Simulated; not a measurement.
# ZnAs4O9, a composed functional: a self-consistent calculation at fixed positions

Program: an electronic-structure code (development build), plane waves with its own PAW datasets. The cell is a known structure type with other elements put in, at an estimated volume. It was generated, and needn't be a real material.

## Input

Lengths are in Å, energies in eV and positions fractional. Keys for the starting density, mixing and convergence are left out.

```yaml
crystal:
  lattice:
    - [3.655819, 5.71072, 0.0]
    - [3.655819, -5.71072, 0.0]
    - [5.36234, 0.0, -4.192538]
  atoms:
    - { symbol: Zn, position: [0.0, 0.0, 0.0] }
    - { symbol: As, position: [0.3079, 0.6921, 0.0] }
    - { symbol: O, position: [0.865, 0.721, 0.512] }
    - { symbol: O, position: [0.279, 0.135, 0.488] }
    - { symbol: As, position: [0.6109, 0.1937, 0.3129] }
    - { symbol: As, position: [0.8063, 0.3891, 0.6871] }
    - { symbol: O, position: [0.755, 0.245, 0.0] }
    - { symbol: As, position: [0.9873, 0.0127, 0.5] }
    - { symbol: O, position: [0.144, 0.298, 0.157] }
    - { symbol: O, position: [0.702, 0.856, 0.843] }
    - { symbol: O, position: [0.446, 0.084, 0.846] }
    - { symbol: O, position: [0.916, 0.554, 0.154] }
    - { symbol: O, position: [0.488, 0.854, 0.644] }
    - { symbol: O, position: [0.146, 0.512, 0.356] }
kpoints:
  mp_grid: { grid: [4, 4, 4], shift: [0.0, 0.0, 0.0] }
magnetization:
  spin_polarized: false
scf:
  occupations: { method: fermi_dirac }
  lower_state_search: "off"
hamiltonian:
  pseudopotentials: { kind: paw }
  xc: { exchange: rpbe, correlation: lyp }
basis:
  ecutwfc: 420
```

## Result

- Free energy: -27886.3610 eV per cell, -1991.8829 eV per atom (its zero depends on the PAW datasets)
- Energy extrapolated to zero smearing: -27886.3004 eV per cell
- Valence electrons: 126
- k-points at the start of the run: 24
- Spin: not polarised

Electrons near each atom are the smooth valence density's integral over a sphere (radii in Å: Zn 1.40, As 1.40, O 0.95). The spheres may overlap, only waves up to 11 Å⁻¹ are summed, and the values aren't ionic charges.

| Atom | Electrons |
|---|---|
| Zn 1 | 10.85 |
| As 2 | 16.78 |
| O 3 | 5.85 |
| O 4 | 5.85 |
| As 5 | 15.81 |
| As 6 | 15.81 |
| O 7 | 5.92 |
| As 8 | 16.89 |
| O 9 | 5.94 |
| O 10 | 5.94 |
| O 11 | 5.81 |
| O 12 | 5.81 |
| O 13 | 5.96 |
| O 14 | 5.96 |

Long-wave Fourier components of the smooth valence density, as its integral over the cell times exp(-iG·r), in electrons:

| h k l | d, Å | Re | Im |
|---|---|---|---|
| 1 0 1 | 5.734 | -16.7 | -16.0 |
| 0 1 1 | 5.734 | -16.7 | 16.0 |
| 1 -1 0 | 5.711 | -15.6 | -1.51 |
| 0 0 1 | 4.192 | 0.83 | 0.00 |
| 0 1 0 | 4.190 | 14.2 | -9.65 |
| 1 0 0 | 4.190 | 14.2 | 9.65 |
| 1 1 1 | 3.386 | 32.1 | 0.00 |
| 1 -1 1 | 3.380 | -9.35 | 12.9 |
| 1 -1 -1 | 3.380 | -9.35 | 12.9 |
| 1 1 2 | 3.315 | 3.59 | 0.00 |
| 1 -2 -1 | 3.301 | 5.79 | -6.15 |
| 2 -1 1 | 3.301 | 5.79 | -6.15 |
| 0 1 2 | 2.916 | 22.2 | 27.6 |
| 1 0 2 | 2.916 | 22.2 | -27.6 |

This state isn't known to be the ground state.
